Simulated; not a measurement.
# Sn2Li2Mg2Pd2, a composed functional: a self-consistent calculation at fixed positions

Program: an electronic-structure code (development build), plane waves with its own PAW datasets. The cell is a slab in vacuum. It was generated, and needn't be a real material.

## Input

Lengths are in Å, energies in eV and positions fractional. Keys for the starting density, mixing and convergence are left out.

```yaml
crystal:
  lattice:
    - [4.469452, 0.0, 0.0]
    - [2.237132, -3.981703, 0.0]
    - [0.0, 0.0, 16.384482]
  atoms:
    - { symbol: Sn, position: [0.168163, 0.213234, 0.145773] }
    - { symbol: Sn, position: [0.509395, 0.564581, 0.376047] }
    - { symbol: Li, position: [0.850746, 0.93298, 0.078831] }
    - { symbol: Li, position: [0.200461, 0.193062, 0.321543] }
    - { symbol: Mg, position: [0.564685, 0.512154, 0.022736] }
    - { symbol: Mg, position: [0.874161, 0.906374, 0.261075] }
    - { symbol: Pd, position: [0.470454, 0.613926, 0.202314] }
    - { symbol: Pd, position: [0.798374, 0.935915, 0.438523] }
kpoints:
  mp_grid: { grid: [5, 5, 1], shift: [0.0, 0.0, 0.0] }
magnetization:
  spin_polarized: false
scf:
  occupations: { method: fermi_dirac }
  lower_state_search: "off"
hamiltonian:
  pseudopotentials: { kind: paw }
  xc: { exchange: r2scan, correlation: pbe }
basis:
  ecutwfc: 500
```

## Result

- Free energy: -30310.4129 eV per cell, -3788.8016 eV per atom (its zero depends on the PAW datasets)
- Energy extrapolated to zero smearing: -30310.3530 eV per cell
- Valence electrons: 90
- k-points at the start of the run: 13
- Spin: not polarised

Electrons near each atom are the smooth valence density's integral over a sphere (radii in Å: Sn 1.40, Li 1.40, Mg 1.40, Pd 1.40). The spheres may overlap, only waves up to 11 Å⁻¹ are summed, and the values aren't ionic charges.

| Atom | Electrons |
|---|---|
| Sn 1 | 12.33 |
| Sn 2 | 12.25 |
| Li 3 | 2.79 |
| Li 4 | 2.82 |
| Mg 5 | 8.70 |
| Mg 6 | 9.01 |
| Pd 7 | 17.41 |
| Pd 8 | 17.13 |

Long-wave Fourier components of the smooth valence density, as its integral over the cell times exp(-iG·r), in electrons:

| h k l | d, Å | Re | Im |
|---|---|---|---|
| 0 0 1 | 16.384 | -2.28 | -59.3 |
| 0 0 2 | 8.192 | -5.53 | 1.19 |
| 0 0 3 | 5.462 | -8.98 | -14.5 |
| 0 0 4 | 4.096 | -0.60 | 22.0 |
| 0 1 0 | 3.982 | -3.06 | 12.6 |
| 1 1 0 | 3.899 | 19.3 | 0.42 |
| 1 0 0 | 3.897 | -14.1 | 10.8 |
| 0 1 1 | 3.869 | -4.75 | -6.36 |
| 0 1 -1 | 3.869 | -22.5 | -11.8 |
| 1 1 1 | 3.793 | -0.96 | -29.6 |
| 1 1 -1 | 3.793 | 4.76 | -4.74 |
| 1 0 1 | 3.791 | -3.26 | -4.64 |
| 1 0 -1 | 3.791 | -5.54 | -22.0 |
| 0 1 2 | 3.581 | -6.16 | 2.35 |

This state isn't known to be the ground state.
